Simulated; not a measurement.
# Cu2CaS2, PBEsol with spin-orbit coupling: a self-consistent calculation at fixed positions

Program: an electronic-structure code (development build), plane waves with its own PAW datasets. The cell is strained, with displaced atoms. It was generated, and needn't be a real material.

## Input

Lengths are in Å, energies in eV and positions fractional. Keys for the starting density, mixing and convergence are left out.

```yaml
crystal:
  lattice:
    - [1.996385, 3.474411, 0.128767]
    - [-1.939215, 3.441404, 0.114744]
    - [0.023216, 0.23276, 6.184679]
  atoms:
    - { symbol: Cu, position: [0.367353, 0.311237, 0.358236], spin: 1, spin_axis: [0.00375, 0.03761, 0.99929] }
    - { symbol: Cu, position: [0.630677, 0.715764, 0.638805], spin: 1, spin_axis: [0.00375, 0.03761, 0.99929] }
    - { symbol: Ca, position: [0.990156, 0.970104, 0.98418] }
    - { symbol: S, position: [0.25937, 0.367926, 0.763896] }
    - { symbol: S, position: [0.701723, 0.65907, 0.253382] }
kpoints:
  mp_grid: { grid: [5, 5, 3], shift: [0.5, 0.0, 0.0] }
magnetization:
  noncollinear: true
  spin_orbit: true
scf:
  occupations: { method: fermi_dirac, width: 0.0153 }
hamiltonian:
  pseudopotentials: { kind: paw_fr }
  xc: pbesol
basis:
  ecutwfc: 420
```

## Result

- Free energy: -16746.1777 eV per cell, -3349.2355 eV per atom (its zero depends on the PAW datasets)
- Energy extrapolated to zero smearing: -16746.1777 eV per cell
- Valence electrons: 60
- k-points at the start of the run: 75
- Spin: spinor wavefunctions, with every site's spin moment under 0.01 μB

Electrons near each atom are the smooth valence density's integral over a sphere (radii in Å: Cu 1.40, Ca 1.40, S 1.32). The spheres may overlap, only waves up to 11 Å⁻¹ are summed, and the values aren't ionic charges.

| Atom | Electrons |
|---|---|
| Cu 1 | 18.60 |
| Cu 2 | 18.63 |
| Ca 3 | 8.72 |
| S 4 | 5.52 |
| S 5 | 5.49 |

Long-wave Fourier components of the smooth valence density, as its integral over the cell times exp(-iG·r), in electrons:

| h k l | d, Å | Re | Im |
|---|---|---|---|
| 0 0 1 | 6.173 | -13.8 | 0.59 |
| 1 1 0 | 3.450 | -13.8 | 2.64 |
| 1 0 0 | 3.443 | -15.7 | 0.10 |
| 0 1 0 | 3.395 | -6.76 | 2.26 |
| 1 1 1 | 3.110 | 30.3 | 0.05 |
| 0 0 2 | 3.086 | -5.42 | 1.66 |
| 1 0 1 | 3.062 | 6.93 | 1.22 |
| 0 1 1 | 3.013 | -6.61 | 2.24 |
| 1 0 -1 | 2.954 | 29.4 | -1.22 |
| 0 1 -1 | 2.937 | 27.9 | -1.87 |
| 1 1 -1 | 2.923 | -1.02 | 2.04 |
| 1 1 2 | 2.388 | -13.4 | 2.99 |
| 1 0 2 | 2.347 | 26.9 | 1.72 |
| 0 1 2 | 2.319 | 31.1 | -0.42 |

This state isn't known to be the ground state.
